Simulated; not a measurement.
# Al4Hg2Se8, a composed functional: a self-consistent calculation at fixed positions

Program: an electronic-structure code (development build), plane waves with its own PAW datasets. The cell is a slab in vacuum. It was generated, and needn't be a real material.

## Input

Lengths are in Å, energies in eV and positions fractional. Keys for the starting density, mixing and convergence are left out.

```yaml
crystal:
  lattice:
    - [5.775159, 0.0, 0.0]
    - [0.001463, 5.697987, 0.0]
    - [0.0, 0.0, 23.167899]
  atoms:
    - { symbol: Al, position: [0.160402, 0.665225, 0.204776] }
    - { symbol: Al, position: [0.625395, 0.118618, 0.432727] }
    - { symbol: Hg, position: [0.186862, 0.177223, 0.089665] }
    - { symbol: Hg, position: [0.641012, 0.643186, 0.317187] }
    - { symbol: Se, position: [0.462095, 0.469698, 0.026192] }
    - { symbol: Se, position: [0.91558, 0.920798, 0.258418] }
    - { symbol: Se, position: [0.880554, 0.423408, 0.156573] }
    - { symbol: Se, position: [0.362686, 0.898052, 0.38222] }
    - { symbol: Se, position: [0.922073, 0.901018, 0.028821] }
    - { symbol: Se, position: [0.393608, 0.376171, 0.257975] }
    - { symbol: Se, position: [0.439731, 0.908385, 0.151711] }
    - { symbol: Se, position: [0.90331, 0.364781, 0.381632] }
    - { symbol: Al, position: [0.686714, 0.675789, 0.089708] }
    - { symbol: Al, position: [0.152664, 0.141352, 0.319973] }
kpoints:
  mp_grid: { grid: [3, 3, 1], shift: [0.0, 0.5, 0.0] }
magnetization:
  spin_polarized: false
scf:
  occupations: { method: gaussian, width: 0.0103 }
  lower_state_search: "off"
hamiltonian:
  pseudopotentials: { kind: paw }
  xc: { exchange: { pbe: 0.34, slater: 0.66 }, correlation: pbesol }
basis:
  ecutwfc: 420
```

## Result

- Free energy: -72360.7034 eV per cell, -5168.6217 eV per atom (its zero depends on the PAW datasets)
- Energy extrapolated to zero smearing: -72360.7024 eV per cell
- Valence electrons: 180
- k-points at the start of the run: 5
- Spin: not polarised

Electrons near each atom are the smooth valence density's integral over a sphere (radii in Å: Al 1.40, Hg 1.40, Se 1.40). The spheres may overlap, only waves up to 11 Å⁻¹ are summed, and the values aren't ionic charges.

| Atom | Electrons |
|---|---|
| Al 1 | 2.21 |
| Al 2 | 1.93 |
| Hg 3 | 18.59 |
| Hg 4 | 18.67 |
| Se 5 | 14.87 |
| Se 6 | 15.13 |
| Se 7 | 15.08 |
| Se 8 | 15.17 |
| Se 9 | 14.88 |
| Se 10 | 15.11 |
| Se 11 | 15.09 |
| Se 12 | 15.08 |
| Al 13 | 2.43 |
| Al 14 | 2.36 |

Long-wave Fourier components of the smooth valence density, as its integral over the cell times exp(-iG·r), in electrons:

| h k l | d, Å | Re | Im |
|---|---|---|---|
| 0 0 1 | 23.168 | 32.4 | -122 |
| 0 0 2 | 11.584 | -15.6 | -8.19 |
| 0 0 3 | 7.723 | 34.7 | -31.1 |
| 0 0 4 | 5.792 | -13.4 | -30.5 |
| 1 0 0 | 5.775 | -4.68 | 0.85 |
| 0 1 0 | 5.698 | -1.13 | -0.05 |
| 1 0 1 | 5.604 | 8.73 | -6.02 |
| 1 0 -1 | 5.604 | 2.00 | -15.5 |
| 0 1 1 | 5.533 | 5.88 | -4.33 |
| 0 1 -1 | 5.533 | 2.31 | -9.81 |
| 1 0 2 | 5.168 | -9.40 | -18.0 |
| 1 0 -2 | 5.168 | 20.6 | -1.24 |
| 0 1 2 | 5.113 | -6.83 | -16.2 |
| 0 1 -2 | 5.113 | 21.0 | 1.15 |

This state isn't known to be the ground state.
